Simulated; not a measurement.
# SbMn2Na3O6, PBE: a self-consistent calculation at fixed positions

Program: an electronic-structure code (development build), plane waves with its own PAW datasets. The cell matches entry 7700060 of the Crystallography Open Database, at 1.034 times its volume per atom.

## Input

Lengths are in Å, energies in eV and positions fractional. Keys for the starting density, mixing and convergence are left out.

```yaml
crystal:
  lattice:
    - [2.775593, 4.795004, 0.0]
    - [2.775593, -4.795004, 0.0]
    - [1.878657, 0.0, -5.460544]
  atoms:
    - { symbol: Sb, position: [0.0, 0.0, 0.0] }
    - { symbol: Mn, position: [0.6664, 0.3336, 0.0] }
    - { symbol: Mn, position: [0.3336, 0.6664, 0.0] }
    - { symbol: Na, position: [0.5, 0.5, 0.5] }
    - { symbol: Na, position: [0.8328, 0.1672, 0.5] }
    - { symbol: Na, position: [0.1672, 0.8328, 0.5] }
    - { symbol: O, position: [0.6316, 0.943, 0.2094] }
    - { symbol: O, position: [0.057, 0.3684, 0.7906] }
    - { symbol: O, position: [0.3684, 0.057, 0.7906] }
    - { symbol: O, position: [0.943, 0.6316, 0.2094] }
    - { symbol: O, position: [0.7579, 0.7579, 0.8039] }
    - { symbol: O, position: [0.2421, 0.2421, 0.1961] }
kpoints:
  mp_grid: { grid: [4, 4, 4], shift: [0.0, 0.0, 0.0] }
magnetization:
  spin_polarized: false
scf:
  occupations: { method: fermi_dirac }
  lower_state_search: "off"
hamiltonian:
  pseudopotentials: { kind: paw }
  xc: pbe
basis:
  ecutwfc: 420
```

## Result

- Free energy: -22145.4991 eV per cell, -1845.4583 eV per atom (its zero depends on the PAW datasets)
- Energy extrapolated to zero smearing: -22145.3152 eV per cell
- Valence electrons: 108
- k-points at the start of the run: 24
- Spin: not polarised

Electrons near each atom are the smooth valence density's integral over a sphere (radii in Å: Sb 1.40, Mn 1.40, Na 1.40, O 0.95). The spheres may overlap, only waves up to 11 Å⁻¹ are summed, and the values aren't ionic charges.

| Atom | Electrons |
|---|---|
| Sb 1 | 13.78 |
| Mn 2 | 14.27 |
| Mn 3 | 14.27 |
| Na 4 | 8.38 |
| Na 5 | 8.42 |
| Na 6 | 8.42 |
| O 7 | 5.65 |
| O 8 | 5.65 |
| O 9 | 5.65 |
| O 10 | 5.65 |
| O 11 | 5.67 |
| O 12 | 5.67 |

Long-wave Fourier components of the smooth valence density, as its integral over the cell times exp(-iG·r), in electrons:

| h k l | d, Å | Re | Im |
|---|---|---|---|
| 0 0 1 | 5.460 | 23.9 | 0.00 |
| 1 -1 0 | 4.795 | 1.52 | 0.00 |
| 0 1 0 | 4.605 | 2.07 | 0.00 |
| 1 0 0 | 4.605 | 2.07 | 0.00 |
| 0 1 1 | 4.152 | 0.68 | 0.00 |
| 1 0 1 | 4.152 | 0.68 | 0.00 |
| 1 -1 1 | 3.603 | 0.08 | 0.00 |
| 1 -1 -1 | 3.603 | 0.08 | 0.00 |
| 0 1 -1 | 3.110 | -1.86 | 0.00 |
| 1 0 -1 | 3.110 | -1.86 | 0.00 |
| 1 1 1 | 2.739 | 8.51 | 0.00 |
| 0 0 2 | 2.730 | 25.4 | 0.00 |
| 1 -2 0 | 2.730 | 5.06 | 0.00 |
| 2 -1 0 | 2.730 | 5.06 | 0.00 |

This state isn't known to be the ground state.
